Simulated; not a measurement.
# K2La2O4, r2SCAN: a self-consistent calculation at fixed positions

Program: an electronic-structure code (development build), plane waves with its own PAW datasets. The cell is disordered. It was generated, and needn't be a real material.

## Input

Lengths are in Å, energies in eV and positions fractional. Keys for the starting density, mixing and convergence are left out.

```yaml
crystal:
  lattice:
    - [5.710784, -0.517858, 0.243072]
    - [0.435097, 4.829701, -1.31603]
    - [0.746754, 1.260438, 5.627653]
  atoms:
    - { symbol: K, position: [0.894337, 0.517384, 0.65014] }
    - { symbol: K, position: [0.375699, 0.763782, 0.825634] }
    - { symbol: La, position: [0.63826, 0.303774, 0.162846] }
    - { symbol: La, position: [0.112479, 0.01186, 0.323509] }
    - { symbol: O, position: [0.07598, 0.500685, 0.209377] }
    - { symbol: O, position: [0.008695, 0.008644, 0.767144] }
    - { symbol: O, position: [0.13504, 0.340829, 0.940682] }
    - { symbol: O, position: [0.44633, 0.706387, 0.389362] }
kpoints:
  mp_grid: { grid: [3, 4, 3], shift: [0.0, 0.5, 0.5] }
magnetization:
  spin_polarized: false
scf:
  occupations: { method: fermi_dirac, width: 0.0471 }
  lower_state_search: "off"
hamiltonian:
  pseudopotentials: { kind: paw }
  xc: r2scan
basis:
  ecutwfc: 500
```

## Result

- Free energy: -17887.3410 eV per cell, -2235.9176 eV per atom (its zero depends on the PAW datasets)
- Energy extrapolated to zero smearing: -17887.3290 eV per cell
- Valence electrons: 64
- k-points at the start of the run: 18
- Spin: not polarised

Electrons near each atom are the smooth valence density's integral over a sphere (radii in Å: K 1.40, La 1.40, O 0.95). The spheres may overlap, only waves up to 11 Å⁻¹ are summed, and the values aren't ionic charges.

| Atom | Electrons |
|---|---|
| K 1 | 7.95 |
| K 2 | 7.95 |
| La 3 | 8.18 |
| La 4 | 8.20 |
| O 5 | 5.56 |
| O 6 | 5.52 |
| O 7 | 5.44 |
| O 8 | 5.53 |

Long-wave Fourier components of the smooth valence density, as the integral over the cell of the density times exp(-iG·r), in electrons:

| h k l | d, Å | Re | Im |
|---|---|---|---|
| 0 0 1 | 5.747 | 2.33 | -2.70 |
| 1 0 0 | 5.675 | 10.5 | -8.75 |
| 0 1 0 | 5.022 | -5.80 | 0.93 |
| 1 0 1 | 4.377 | -0.93 | 1.51 |
| 0 1 -1 | 3.844 | 3.80 | -10.1 |
| 1 -1 0 | 3.773 | -5.53 | 4.09 |
| 1 0 -1 | 3.767 | 0.60 | -7.76 |
| 1 1 0 | 3.748 | 6.57 | -12.8 |
| 0 1 1 | 3.722 | -7.50 | -5.70 |
| 1 -1 1 | 3.350 | -4.00 | 5.26 |
| 1 1 1 | 3.252 | 2.90 | 3.10 |
| 1 1 -1 | 3.038 | -6.45 | 5.81 |
| 1 -1 -1 | 2.989 | 0.54 | 2.02 |
| 0 0 2 | 2.873 | -12.7 | 5.27 |

This state isn't known to be the ground state.
